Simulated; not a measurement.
# PbMnO3, revPBE0: a self-consistent calculation at fixed positions

Program: an electronic-structure code (development build), plane waves with its own PAW datasets. The cell is a known structure type with other elements put in, then strained and with its atoms displaced. It was generated, and needn't be a real material.

## Input

Lengths are in Å, energies in eV and positions fractional. Keys for the starting density, mixing and convergence are left out.

```yaml
crystal:
  lattice:
    - [3.794192, -0.00624, 0.00178]
    - [-0.00624, 3.766202, 0.008271]
    - [0.002197, 0.010206, 4.669719]
  atoms:
    - { symbol: Pb, position: [0.036266, 0.960565, 0.999753] }
    - { symbol: Mn, position: [0.524417, 0.49725, 0.544621], spin: 4.5 }
    - { symbol: O, position: [0.5216, 0.516762, 0.190135] }
    - { symbol: O, position: [0.50108, 0.015244, 0.687979] }
    - { symbol: O, position: [0.994575, 0.524423, 0.678916] }
kpoints:
  mp_grid: { grid: [5, 5, 4], shift: [0, 0, 0] }
magnetization:
  spin_polarized: true
scf:
  occupations: { method: fermi_dirac, width: 0.0504 }
hamiltonian:
  pseudopotentials: { kind: paw }
  xc: revpbe0
basis:
  ecutwfc: 420
```

## Result

- Free energy: -17519.0178 eV per cell, -3503.8036 eV per atom (its zero depends on the PAW datasets)
- Energy extrapolated to zero smearing: -17519.0178 eV per cell
- Valence electrons: 47
- k-points at the start of the run: 51
- Spin: collinear
- Total spin moment of the cell: about 3.0 μB

Electrons near each atom are the smooth valence density's integral over a sphere (radii in Å: Pb 1.40, Mn 1.40, O 0.95). The spheres may overlap, only waves up to 11 Å⁻¹ are summed, and the values aren't ionic charges. The spin moments are the program's own, from other spheres that don't overlap.

| Atom | Electrons | Spin moment, μB |
|---|---|---|
| Pb 1 | 11.92 | 0.00 |
| Mn 2 | 15.51 | 2.44 |
| O 3 | 5.74 | 0.07 |
| O 4 | 5.70 | -0.06 |
| O 5 | 5.71 | -0.06 |

Long-wave Fourier components of the smooth valence density, as its integral over the cell times exp(-iG·r), in electrons:

| h k l | d, Å | Re | Im |
|---|---|---|---|
| 0 0 1 | 4.670 | -3.96 | 8.18 |
| 1 0 0 | 3.794 | -7.36 | 0.61 |
| 0 1 0 | 3.766 | -7.50 | 2.79 |
| 1 0 1 | 2.946 | 14.8 | -1.72 |
| 1 0 -1 | 2.943 | 14.9 | -4.22 |
| 0 1 1 | 2.938 | 15.6 | 3.42 |
| 0 1 -1 | 2.925 | 15.0 | 0.48 |
| 1 -1 0 | 2.677 | 11.1 | -5.92 |
| 1 1 0 | 2.668 | 11.7 | -1.24 |
| 0 0 2 | 2.335 | 5.13 | -12.6 |
| 1 -1 -1 | 2.325 | -0.15 | 7.01 |
| 1 1 1 | 2.321 | 0.36 | -7.07 |
| 1 -1 1 | 2.320 | 2.28 | -8.43 |
| 1 1 -1 | 2.313 | 2.80 | 8.19 |

This state isn't known to be the ground state.
